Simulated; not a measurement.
# Eu2Mn2Si4, PBE: a self-consistent calculation at fixed positions

Program: an electronic-structure code (development build), plane waves with its own PAW datasets. The cell is a known structure type with other elements put in, at an estimated volume. It was generated, and needn't be a real material.

## Input

Lengths are in Å, energies in eV and positions fractional. Keys for the starting density, mixing and convergence are left out.

```yaml
crystal:
  lattice:
    - [4.14213323, 0.0, 0.0]
    - [2.07106711, -8.59350246, 0.0]
    - [0.0, 0.0, -4.06482423]
  atoms:
    - { symbol: Eu, position: [0.1035, 0.793, 0.75], spin: 0.0 }
    - { symbol: Eu, position: [0.8965, 0.207, 0.25], spin: 0.0 }
    - { symbol: Mn, position: [0.7503, 0.4994, 0.75], spin: 0.5 }
    - { symbol: Mn, position: [0.2497, 0.5006, 0.25], spin: 0.5 }
    - { symbol: Si, position: [0.461, 0.078, 0.75] }
    - { symbol: Si, position: [0.539, 0.922, 0.25] }
    - { symbol: Si, position: [0.319, 0.362, 0.75] }
    - { symbol: Si, position: [0.681, 0.638, 0.25] }
kpoints:
  mp_grid: { grid: [5, 2, 5], shift: [0.0, 0.0, 0.5] }
magnetization:
  spin_polarized: true
scf:
  occupations: { method: gaussian, width: 0.254 }
hamiltonian:
  pseudopotentials: { kind: paw }
  xc: pbe
basis:
  ecutwfc: 420
```

## Result

- Free energy: -27877.8976 eV per cell, -3484.7372 eV per atom (its zero depends on the PAW datasets)
- Energy extrapolated to zero smearing: -27877.7665 eV per cell
- Valence electrons: 80
- k-points at the start of the run: 18
- Spin: collinear
- Total spin moment of the cell: about -9.7 μB

Electrons near each atom are the smooth valence density's integral over a sphere (radii in Å: Eu 1.40, Mn 1.40, Si 1.40). The spheres may overlap, only waves up to 11 Å⁻¹ are summed, and the values aren't ionic charges. The spin moments are the program's own, from other spheres that don't overlap.

| Atom | Electrons | Spin moment, μB |
|---|---|---|
| Eu 1 | 14.83 | -6.58 |
| Eu 2 | 14.83 | -6.58 |
| Mn 3 | 14.75 | 1.88 |
| Mn 4 | 14.75 | 1.88 |
| Si 5 | 3.46 | 0.01 |
| Si 6 | 3.46 | 0.01 |
| Si 7 | 3.74 | -0.06 |
| Si 8 | 3.74 | -0.06 |

Long-wave Fourier components of the smooth valence density, as its integral over the cell times exp(-iG·r), in electrons:

| h k l | d, Å | Re | Im |
|---|---|---|---|
| 0 1 0 | 8.594 | -18.6 | 0.00 |
| 0 2 0 | 4.297 | 5.14 | 0.00 |
| 1 0 0 | 4.027 | 13.7 | 0.00 |
| 1 1 0 | 4.027 | 13.7 | 0.00 |
| 0 1 1 | 3.675 | -17.5 | 0.00 |
| 0 1 -1 | 3.675 | 17.5 | 0.00 |
| 1 2 0 | 3.357 | -7.29 | 0.00 |
| 1 -1 0 | 3.357 | -7.29 | 0.00 |
| 0 2 1 | 2.953 | -10.2 | 0.00 |
| 0 2 -1 | 2.953 | 10.2 | 0.00 |
| 0 3 0 | 2.865 | -31.7 | 0.00 |
| 1 0 1 | 2.861 | -6.86 | 0.00 |
| 1 0 -1 | 2.861 | 6.86 | 0.00 |
| 1 1 1 | 2.861 | 6.85 | 0.00 |

This state isn't known to be the ground state.
